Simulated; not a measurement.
# Sr2InTaO6, a composed functional: a self-consistent calculation at fixed positions

Program: an electronic-structure code (development build), plane waves with its own PAW datasets. The cell is a slab in vacuum. It was generated, and needn't be a real material.

## Input

Lengths are in Å, energies in eV and positions fractional. Keys for the starting density, mixing and convergence are left out.

```yaml
crystal:
  lattice:
    - [5.819506, 0.0, 0.0]
    - [-3.001029, -4.952791, 0.0]
    - [0.0, 0.0, 20.55804253]
  atoms:
    - { symbol: Sr, position: [0.537786, 0.468715, 0.5784512] }
    - { symbol: Sr, position: [0.86352, 0.132977, 0.46669376] }
    - { symbol: In, position: [0.207795, 0.803171, 0.52503431] }
    - { symbol: Ta, position: [0.538706, 0.471933, 0.41346349] }
    - { symbol: O, position: [0.029903, 0.452619, 0.58098316] }
    - { symbol: O, position: [0.375283, 0.147204, 0.46357004] }
    - { symbol: O, position: [0.558999, 0.954953, 0.57480375] }
    - { symbol: O, position: [0.328559, 0.602414, 0.45981242] }
    - { symbol: O, position: [0.859125, 0.663497, 0.47559417] }
    - { symbol: O, position: [0.077521, 0.980521, 0.58653651] }
kpoints:
  mp_grid: { grid: [4, 4, 1], shift: [0.0, 0.5, 0.0] }
magnetization:
  spin_polarized: false
scf:
  occupations: { method: fermi_dirac }
  lower_state_search: "off"
hamiltonian:
  pseudopotentials: { kind: paw }
  xc: { exchange: r2scan, correlation: pbe }
efield:
  axis: 3
  dipole_correction: true
  amplitude: 0.249
basis:
  ecutwfc: 500
```

## Result

- Free energy: -26073.0831 eV per cell, -2607.3083 eV per atom (its zero depends on the PAW datasets)
- Energy extrapolated to zero smearing: -26072.9697 eV per cell
- Valence electrons: 82
- k-points at the start of the run: 8
- Spin: not polarised

Electrons near each atom are the smooth valence density's integral over a sphere (radii in Å: Sr 1.40, In 1.40, Ta 1.40, O 0.95). The spheres may overlap, only waves up to 11 Å⁻¹ are summed, and the values aren't ionic charges.

| Atom | Electrons |
|---|---|
| Sr 1 | 7.92 |
| Sr 2 | 7.98 |
| In 3 | 12.09 |
| Ta 4 | 11.29 |
| O 5 | 5.48 |
| O 6 | 5.74 |
| O 7 | 5.53 |
| O 8 | 5.71 |
| O 9 | 5.72 |
| O 10 | 5.52 |

Long-wave Fourier components of the smooth valence density, as the integral over the cell of the density times exp(-iG·r), in electrons:

| h k l | d, Å | Re | Im |
|---|---|---|---|
| 0 0 1 | 20.558 | -74.8 | 3.00 |
| 0 0 2 | 10.279 | 55.8 | -5.10 |
| 0 0 3 | 6.853 | -31.4 | 5.13 |
| 0 0 4 | 5.139 | 8.50 | -2.33 |
| 1 -1 0 | 5.058 | 2.84 | -8.08 |
| 1 0 0 | 4.977 | -6.63 | -6.72 |
| 0 1 0 | 4.953 | -6.57 | 5.62 |
| 1 -1 1 | 4.911 | -1.60 | 2.32 |
| 1 -1 -1 | 4.911 | -1.01 | 12.4 |
| 1 0 1 | 4.837 | 7.72 | 11.8 |
| 1 0 -1 | 4.837 | 2.72 | 1.62 |
| 0 1 1 | 4.815 | 2.62 | -1.07 |
| 0 1 -1 | 4.815 | 7.54 | -10.7 |
| 1 -1 2 | 4.538 | -2.36 | 3.14 |

This state isn't known to be the ground state.
